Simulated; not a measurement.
# Gd2Mg6, r2SCAN +U: a self-consistent calculation at fixed positions

Program: an electronic-structure code (development build), plane waves with its own PAW datasets. The cell matches entry 1523327 of the Crystallography Open Database, at 1.018 times its volume per atom.

## Input

Lengths are in Å, energies in eV and positions fractional. Keys for the starting density, mixing and convergence are left out.

```yaml
crystal:
  lattice:
    - [3.67673778, 3.67673778, 7.35347556]
    - [7.35347556, 3.67673778, 3.67673778]
    - [3.67673778, 7.35347556, 3.67673778]
  atoms:
    - { symbol: Gd, position: [0.0, 0.0, 0.0], spin: 7.0 }
    - { symbol: Gd, position: [0.5, 0.5, 0.5], spin: -7.0 }
    - { symbol: Mg, position: [0.25, 0.25, 0.25], spin: 0.0 }
    - { symbol: Mg, position: [0.75, 0.75, 0.75], spin: 0.0 }
    - { symbol: Mg, position: [0.125, 0.125, 0.125], spin: 0.0 }
    - { symbol: Mg, position: [0.625, 0.625, 0.625], spin: 0.0 }
    - { symbol: Mg, position: [0.375, 0.375, 0.375], spin: 0.0 }
    - { symbol: Mg, position: [0.875, 0.875, 0.875], spin: 0.0 }
kpoints:
  mp_grid: { grid: [4, 4, 4], shift: [0.0, 0.0, 0.0] }
magnetization:
  spin_polarized: true
scf:
  occupations: { method: fermi_dirac, width: 0.1213 }
hamiltonian:
  pseudopotentials: { kind: paw }
  xc: r2scan
  hubbard:
    projectors: all-electron-ortho-atomic
    sites: [{ species: Gd, l: f, u_eff: 2.66 }]
basis:
  ecutwfc: 500
```

## Result

- Free energy: -30251.6929 eV per cell, -3781.4616 eV per atom (its zero depends on the PAW datasets)
- Energy extrapolated to zero smearing: -30251.6219 eV per cell
- Valence electrons: 96
- k-points at the start of the run: 13
- Spin: collinear
- Total spin moment of the cell: about 0.0 μB

Electrons near each atom are the smooth valence density's integral over a sphere (radii in Å: Gd 1.40, Mg 1.40). The spheres may overlap, only waves up to 11 Å⁻¹ are summed, and the values aren't ionic charges. The spin moments are the program's own, from other spheres that don't overlap.

| Atom | Electrons | Spin moment, μB |
|---|---|---|
| Gd 1 | 15.71 | 7.44 |
| Gd 2 | 15.71 | -7.44 |
| Mg 3 | 8.83 | 0.00 |
| Mg 4 | 8.83 | 0.00 |
| Mg 5 | 8.93 | -0.01 |
| Mg 6 | 8.93 | 0.01 |
| Mg 7 | 8.93 | 0.01 |
| Mg 8 | 8.93 | -0.01 |

Long-wave Fourier components of the smooth valence density, as its integral over the cell times exp(-iG·r), in electrons:

| h k l | d, Å | Re | Im |
|---|---|---|---|
| 0 1 1 | 4.245 | 9.99 | 0.00 |
| 1 0 1 | 4.245 | 9.99 | 0.00 |
| 1 1 0 | 4.245 | 9.99 | 0.00 |
| 2 2 2 | 4.245 | 10.0 | 0.00 |
| 1 1 2 | 3.677 | 8.64 | 0.00 |
| 1 2 1 | 3.677 | 8.64 | 0.00 |
| 2 1 1 | 3.677 | 8.64 | 0.00 |
| 3 2 3 | 2.600 | 57.6 | 0.00 |
| 0 1 -1 | 2.600 | 57.6 | 0.00 |
| 1 0 -1 | 2.600 | 57.6 | 0.00 |
| 1 -1 0 | 2.600 | 57.6 | 0.00 |
| 2 3 3 | 2.600 | 57.6 | 0.00 |
| 3 3 2 | 2.600 | 57.6 | 0.00 |
| 2 1 3 | 2.217 | 2.99 | 0.00 |

This state isn't known to be the ground state.
